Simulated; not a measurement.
# F6Li2Au, r2SCAN: a self-consistent calculation at fixed positions

Program: an electronic-structure code (development build), plane waves with its own PAW datasets. The cell is a known structure type with other elements put in, at an estimated volume. It was generated, and needn't be a real material.

## Input

Lengths are in Å, energies in eV and positions fractional. Keys for the starting density, mixing and convergence are left out.

```yaml
crystal:
  lattice:
    - [4.938641, 0.0, 0.0]
    - [-2.469321, 4.276992, 0.0]
    - [0.0, 0.0, 4.621299]
  atoms:
    - { symbol: F, position: [0.333, 0.0, 0.24] }
    - { symbol: F, position: [0.0, 0.333, 0.24] }
    - { symbol: F, position: [0.667, 0.667, 0.24] }
    - { symbol: F, position: [0.0, 0.667, 0.76] }
    - { symbol: F, position: [0.667, 0.0, 0.76] }
    - { symbol: F, position: [0.333, 0.333, 0.76] }
    - { symbol: Li, position: [0.3333, 0.6667, 0.5] }
    - { symbol: Li, position: [0.6667, 0.3333, 0.5] }
    - { symbol: Au, position: [0.0, 0.0, 0.0] }
kpoints:
  mp_grid: { grid: [4, 4, 4], shift: [0.0, 0.0, 0.5] }
magnetization:
  spin_polarized: false
scf:
  occupations: { method: fermi_dirac }
  lower_state_search: "off"
hamiltonian:
  pseudopotentials: { kind: paw }
  xc: r2scan
basis:
  ecutwfc: 500
```

## Result

- Free energy: -18432.6497 eV per cell, -2048.0722 eV per atom (its zero depends on the PAW datasets)
- Energy extrapolated to zero smearing: -18432.5540 eV per cell
- Valence electrons: 67
- k-points at the start of the run: 20
- Spin: not polarised

Electrons near each atom are the smooth valence density's integral over a sphere (radii in Å: F 0.96, Li 1.40, Au 1.40). The spheres may overlap, only waves up to 11 Å⁻¹ are summed, and the values aren't ionic charges.

| Atom | Electrons |
|---|---|
| F 1 | 6.72 |
| F 2 | 6.72 |
| F 3 | 6.72 |
| F 4 | 6.72 |
| F 5 | 6.72 |
| F 6 | 6.72 |
| Li 7 | 3.31 |
| Li 8 | 3.31 |
| Au 9 | 18.20 |

Long-wave Fourier components of the smooth valence density, as its integral over the cell times exp(-iG·r), in electrons:

| h k l | d, Å | Re | Im |
|---|---|---|---|
| 0 0 1 | 4.621 | 12.8 | 0.00 |
| 1 0 0 | 4.277 | 12.2 | 0.00 |
| 0 1 0 | 4.277 | 12.2 | 0.00 |
| 1 -1 0 | 4.277 | 12.2 | 0.00 |
| 0 1 1 | 3.139 | 13.6 | 0.00 |
| 0 1 -1 | 3.139 | 13.6 | 0.00 |
| 1 0 1 | 3.139 | 13.6 | 0.00 |
| 1 0 -1 | 3.139 | 13.6 | 0.00 |
| 1 -1 1 | 3.139 | 13.6 | 0.00 |
| 1 -1 -1 | 3.139 | 13.6 | 0.00 |
| 1 1 0 | 2.469 | -1.65 | 0.00 |
| 2 -1 0 | 2.469 | -1.65 | 0.00 |
| 1 -2 0 | 2.469 | -1.65 | 0.00 |
| 0 0 2 | 2.311 | -15.3 | 0.00 |

This state isn't known to be the ground state.
